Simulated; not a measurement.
# TbRu3B2, r2SCAN: a self-consistent calculation at fixed positions

Program: an electronic-structure code (development build), plane waves with its own PAW datasets. The cell is strained, with displaced atoms. It was generated, and needn't be a real material.

## Input

Lengths are in Å, energies in eV and positions fractional. Keys for the starting density, mixing and convergence are left out.

```yaml
crystal:
  lattice:
    - [5.681111, 0.007511, -0.028662]
    - [-2.83405, 4.819564, -0.097968]
    - [-0.0157, -0.07103, 3.09606]
  atoms:
    - { symbol: Tb, position: [0.960576, 0.975219, 0.009751] }
    - { symbol: Ru, position: [0.523852, 0.010106, 0.512926] }
    - { symbol: Ru, position: [0.501081, 0.486396, 0.5092] }
    - { symbol: Ru, position: [0.992166, 0.487061, 0.542934] }
    - { symbol: B, position: [0.356326, 0.680991, 0.986137] }
    - { symbol: B, position: [0.662741, 0.330517, 0.937737] }
kpoints:
  mp_grid: { grid: [4, 4, 6], shift: [0.0, 0.5, 0.0] }
magnetization:
  spin_polarized: false
scf:
  occupations: { method: fermi_dirac }
  lower_state_search: standard
hamiltonian:
  pseudopotentials: { kind: paw }
  xc: r2scan
basis:
  ecutwfc: 500
```

## Result

- Free energy: -27938.4860 eV per cell, -4656.4143 eV per atom (its zero depends on the PAW datasets)
- Energy extrapolated to zero smearing: -27938.4082 eV per cell
- Valence electrons: 73
- k-points at the start of the run: 48
- Spin: not polarised

Electrons near each atom are the smooth valence density's integral over a sphere (radii in Å: Tb 1.40, Ru 1.40, B 1.15). The spheres may overlap, only waves up to 11 Å⁻¹ are summed, and the values aren't ionic charges.

| Atom | Electrons |
|---|---|
| Tb 1 | 16.84 |
| Ru 2 | 15.51 |
| Ru 3 | 15.41 |
| Ru 4 | 15.34 |
| B 5 | 2.90 |
| B 6 | 3.27 |

Long-wave Fourier components of the smooth valence density, as the integral over the cell of the density times exp(-iG·r), in electrons:

| h k l | d, Å | Re | Im |
|---|---|---|---|
| 1 0 0 | 4.899 | -0.70 | 6.64 |
| 1 -1 0 | 4.889 | 0.00 | 1.80 |
| 0 1 0 | 4.819 | 0.04 | -0.57 |
| 0 0 1 | 3.094 | -14.8 | 4.10 |
| 2 -1 0 | 2.840 | 3.32 | 2.12 |
| 1 1 0 | 2.800 | 3.47 | 5.51 |
| 1 -2 0 | 2.794 | 4.20 | 0.13 |
| 0 1 -1 | 2.660 | 16.9 | 6.67 |
| 1 0 -1 | 2.654 | 18.0 | 0.66 |
| 1 -1 1 | 2.632 | 17.7 | -2.57 |
| 1 -1 -1 | 2.597 | 16.9 | 4.13 |
| 1 0 1 | 2.579 | 16.8 | 0.94 |
| 0 1 1 | 2.550 | 17.5 | 0.63 |
| 2 0 0 | 2.450 | 30.6 | 3.03 |

This state isn't known to be the ground state. Spin polarisation was switched off, and a magnetic state may lie much lower.
